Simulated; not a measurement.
# Tl4Pd2Sr2, r2SCAN: a self-consistent calculation at fixed positions

Program: an electronic-structure code (development build), plane waves with its own PAW datasets. The cell is strained, with displaced atoms. It was generated, and needn't be a real material.

## Input

Lengths are in Å, energies in eV and positions fractional. Keys for the starting density, mixing and convergence are left out.

```yaml
crystal:
  lattice:
    - [4.532963, 0.013614, 0.038508]
    - [2.249815, -5.593282, 0.090732]
    - [-0.069787, 0.105815, -8.293302]
  atoms:
    - { symbol: Tl, position: [0.132448, 0.74107, 0.44413] }
    - { symbol: Tl, position: [0.791965, 0.316843, 0.906571] }
    - { symbol: Tl, position: [0.83617, 0.306493, 0.526156] }
    - { symbol: Tl, position: [0.144864, 0.70049, 0.028474] }
    - { symbol: Pd, position: [0.26212, 0.444101, 0.782313] }
    - { symbol: Pd, position: [0.677954, 0.564618, 0.252369] }
    - { symbol: Sr, position: [0.422684, 0.136036, 0.277369] }
    - { symbol: Sr, position: [0.490527, 0.900876, 0.730477] }
kpoints:
  mp_grid: { grid: [4, 3, 2], shift: [0.5, 0.5, 0.5] }
magnetization:
  spin_polarized: false
scf:
  occupations: { method: fermi_dirac }
  lower_state_search: "off"
hamiltonian:
  pseudopotentials: { kind: paw }
  xc: r2scan
basis:
  ecutwfc: 500
```

## Result

- Free energy: -66918.5006 eV per cell, -8364.8126 eV per atom (its zero depends on the PAW datasets)
- Energy extrapolated to zero smearing: -66918.4324 eV per cell
- Valence electrons: 108
- k-points at the start of the run: 12
- Spin: not polarised

Electrons near each atom are the smooth valence density's integral over a sphere (radii in Å: Tl 1.40, Pd 1.40, Sr 1.40). The spheres may overlap, only waves up to 11 Å⁻¹ are summed, and the values aren't ionic charges.

| Atom | Electrons |
|---|---|
| Tl 1 | 11.36 |
| Tl 2 | 11.45 |
| Tl 3 | 11.40 |
| Tl 4 | 11.41 |
| Pd 5 | 17.52 |
| Pd 6 | 17.27 |
| Sr 7 | 8.02 |
| Sr 8 | 8.03 |

Long-wave Fourier components of the smooth valence density, as its integral over the cell times exp(-iG·r), in electrons:

| h k l | d, Å | Re | Im |
|---|---|---|---|
| 0 0 1 | 8.290 | -0.70 | 2.02 |
| 0 1 0 | 5.599 | -30.2 | 0.57 |
| 0 1 -1 | 4.696 | -20.0 | 1.85 |
| 0 1 1 | 4.586 | 6.99 | -0.08 |
| 1 0 0 | 4.210 | -0.20 | -2.05 |
| 1 1 0 | 4.192 | 10.6 | -1.06 |
| 0 0 2 | 4.145 | -11.6 | 14.8 |
| 1 1 -1 | 3.780 | 13.5 | 8.04 |
| 1 0 -1 | 3.764 | -15.4 | -6.76 |
| 1 0 1 | 3.745 | 12.9 | -0.19 |
| 1 1 1 | 3.703 | -13.2 | 4.39 |
| 0 1 -2 | 3.373 | 3.61 | 9.42 |
| 0 1 2 | 3.291 | 14.4 | -3.51 |
| 1 1 -2 | 2.986 | 27.6 | 1.42 |

This state isn't known to be the ground state.
